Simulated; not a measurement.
# Zr6Ge2Cd2Co6N2, PBE: a self-consistent calculation at fixed positions

Program: an electronic-structure code (development build), plane waves with its own PAW datasets. The cell is a stack of two films. It was generated, and needn't be a real material.

## Input

Lengths are in Å, energies in eV and positions fractional. Keys for the starting density, mixing and convergence are left out.

```yaml
crystal:
  lattice:
    - [4.072195, -0.042997, -0.040172]
    - [0.042997, -4.075107, 0.040854]
    - [-0.166377, -0.169201, 17.206043]
  atoms:
    - { symbol: Zr, position: [0.066138, 0.06386, 0.220164] }
    - { symbol: Zr, position: [0.106322, 0.011396, 0.506048] }
    - { symbol: Zr, position: [0.581044, 0.506528, 0.218614] }
    - { symbol: Zr, position: [0.559759, 0.468954, 0.502216] }
    - { symbol: Zr, position: [0.043365, 0.499146, 0.063705] }
    - { symbol: Zr, position: [0.133862, 0.570938, 0.363077] }
    - { symbol: Ge, position: [0.571047, 0.018677, 0.057802] }
    - { symbol: Ge, position: [0.562334, 0.023742, 0.359871] }
    - { symbol: Cd, position: [0.135963, 0.039939, 0.73269] }
    - { symbol: Cd, position: [0.146408, 0.027101, 0.931138] }
    - { symbol: Co, position: [0.110485, 0.555471, 0.628986] }
    - { symbol: Co, position: [0.096963, 0.536928, 0.826916] }
    - { symbol: Co, position: [0.600099, 0.528322, 0.733543] }
    - { symbol: Co, position: [0.67768, 0.528214, 0.928589] }
    - { symbol: Co, position: [0.638424, 0.017788, 0.637579] }
    - { symbol: Co, position: [0.616272, 0.023604, 0.842811] }
    - { symbol: "N", position: [0.627232, 0.540283, 0.62376] }
    - { symbol: "N", position: [0.640772, 0.517861, 0.824006] }
kpoints:
  mp_grid: { grid: [5, 5, 1], shift: [0.5, 0.5, 0.0] }
magnetization:
  spin_polarized: false
scf:
  occupations: { method: fermi_dirac }
  lower_state_search: "off"
hamiltonian:
  pseudopotentials: { kind: paw }
  xc: pbe
basis:
  ecutwfc: 420
```

## Result

- Free energy: -81725.5603 eV per cell, -4540.3089 eV per atom (its zero depends on the PAW datasets)
- Energy extrapolated to zero smearing: -81725.1909 eV per cell
- Valence electrons: 252
- k-points at the start of the run: 13
- Spin: not polarised

Electrons near each atom are the smooth valence density's integral over a sphere (radii in Å: Zr 1.40, Ge 1.40, Cd 1.40, Co 1.39, N 1.02). The spheres may overlap, only waves up to 11 Å⁻¹ are summed, and the values aren't ionic charges.

| Atom | Electrons |
|---|---|
| Zr 1 | 10.23 |
| Zr 2 | 10.23 |
| Zr 3 | 10.23 |
| Zr 4 | 10.39 |
| Zr 5 | 9.97 |
| Zr 6 | 10.19 |
| Ge 7 | 12.94 |
| Ge 8 | 13.09 |
| Cd 9 | 19.05 |
| Cd 10 | 19.00 |
| Co 11 | 16.81 |
| Co 12 | 17.02 |
| Co 13 | 18.10 |
| Co 14 | 17.03 |
| Co 15 | 16.84 |
| Co 16 | 16.87 |
| N 17 | 4.97 |
| N 18 | 5.42 |

Long-wave Fourier components of the smooth valence density, as its integral over the cell times exp(-iG·r), in electrons:

| h k l | d, Å | Re | Im |
|---|---|---|---|
| 0 0 1 | 17.201 | 10.8 | 62.4 |
| 0 0 2 | 8.601 | -18.9 | 12.7 |
| 0 0 3 | 5.734 | 10.2 | 8.85 |
| 0 0 4 | 4.300 | -15.5 | 4.26 |
| 0 1 0 | 4.074 | 2.72 | -0.18 |
| 1 0 0 | 4.071 | -8.51 | 5.35 |
| 0 1 1 | 3.982 | -0.89 | -10.4 |
| 1 0 -1 | 3.979 | 7.15 | 3.55 |
| 0 1 -1 | 3.946 | 9.03 | 3.77 |
| 1 0 1 | 3.944 | 0.42 | 9.30 |
| 0 1 2 | 3.711 | 4.83 | 3.25 |
| 1 0 -2 | 3.708 | -1.26 | 3.48 |
| 0 1 -2 | 3.653 | 6.13 | -4.77 |
| 1 0 2 | 3.652 | 2.37 | -1.67 |

This state isn't known to be the ground state.
